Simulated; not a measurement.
# O4Cl2Cd2Bi2, r2SCAN: a self-consistent calculation at fixed positions

Program: an electronic-structure code (development build), plane waves with its own PAW datasets. The cell matches entry 2012362 of the Crystallography Open Database, at 0.977 times its volume per atom.

## Input

Lengths are in Å, energies in eV and positions fractional. Keys for the starting density, mixing and convergence are left out.

```yaml
crystal:
  lattice:
    - [7.528862, 0.0, 0.0]
    - [0.0, 4.107545, 0.0]
    - [-1.201653, 0.0, 5.891023]
  atoms:
    - { symbol: O, position: [0.864, 0.25, 0.513] }
    - { symbol: O, position: [0.136, 0.75, 0.487] }
    - { symbol: O, position: [0.4, 0.25, 0.555] }
    - { symbol: O, position: [0.6, 0.75, 0.445] }
    - { symbol: Cl, position: [0.8182, 0.75, 0.036] }
    - { symbol: Cl, position: [0.1818, 0.25, 0.964] }
    - { symbol: Cd, position: [0.9092, 0.75, 0.6637] }
    - { symbol: Cd, position: [0.0908, 0.25, 0.3363] }
    - { symbol: Bi, position: [0.5954, 0.25, 0.3101] }
    - { symbol: Bi, position: [0.4046, 0.75, 0.6899] }
kpoints:
  mp_grid: { grid: [3, 5, 3], shift: [0.5, 0.0, 0.5] }
magnetization:
  spin_polarized: false
scf:
  occupations: { method: fermi_dirac }
  lower_state_search: "off"
hamiltonian:
  pseudopotentials: { kind: paw }
  xc: r2scan
basis:
  ecutwfc: 500
```

## Result

- Free energy: -45802.9790 eV per cell, -4580.2979 eV per atom (its zero depends on the PAW datasets)
- Energy extrapolated to zero smearing: -45802.9790 eV per cell
- Valence electrons: 108
- k-points at the start of the run: 15
- Spin: not polarised

Electrons near each atom are the smooth valence density's integral over a sphere (radii in Å: O 0.95, Cl 1.28, Cd 1.40, Bi 1.40). The spheres may overlap, only waves up to 11 Å⁻¹ are summed, and the values aren't ionic charges.

| Atom | Electrons |
|---|---|
| O 1 | 5.70 |
| O 2 | 5.70 |
| O 3 | 5.73 |
| O 4 | 5.73 |
| Cl 5 | 6.25 |
| Cl 6 | 6.25 |
| Cd 7 | 18.73 |
| Cd 8 | 18.73 |
| Bi 9 | 12.78 |
| Bi 10 | 12.78 |

Long-wave Fourier components of the smooth valence density, as the integral over the cell of the density times exp(-iG·r), in electrons:

| h k l | d, Å | Re | Im |
|---|---|---|---|
| 1 0 0 | 7.377 | 13.0 | 0.00 |
| 0 0 1 | 5.891 | -37.5 | 0.00 |
| 1 0 -1 | 5.130 | -2.22 | 0.00 |
| 1 0 1 | 4.211 | -3.05 | 0.00 |
| 2 0 0 | 3.688 | 15.3 | 0.00 |
| 1 1 0 | 3.589 | -12.0 | 0.00 |
| 1 -1 0 | 3.589 | 12.0 | 0.00 |
| 2 0 -1 | 3.452 | 25.3 | 0.00 |
| 0 1 1 | 3.369 | -35.1 | 0.00 |
| 0 1 -1 | 3.369 | 35.1 | 0.00 |
| 1 1 -1 | 3.207 | 4.32 | 0.00 |
| 1 -1 -1 | 3.207 | -4.32 | 0.00 |
| 1 0 -2 | 2.946 | -5.59 | 0.00 |
| 0 0 2 | 2.946 | -1.80 | 0.00 |

This state isn't known to be the ground state.
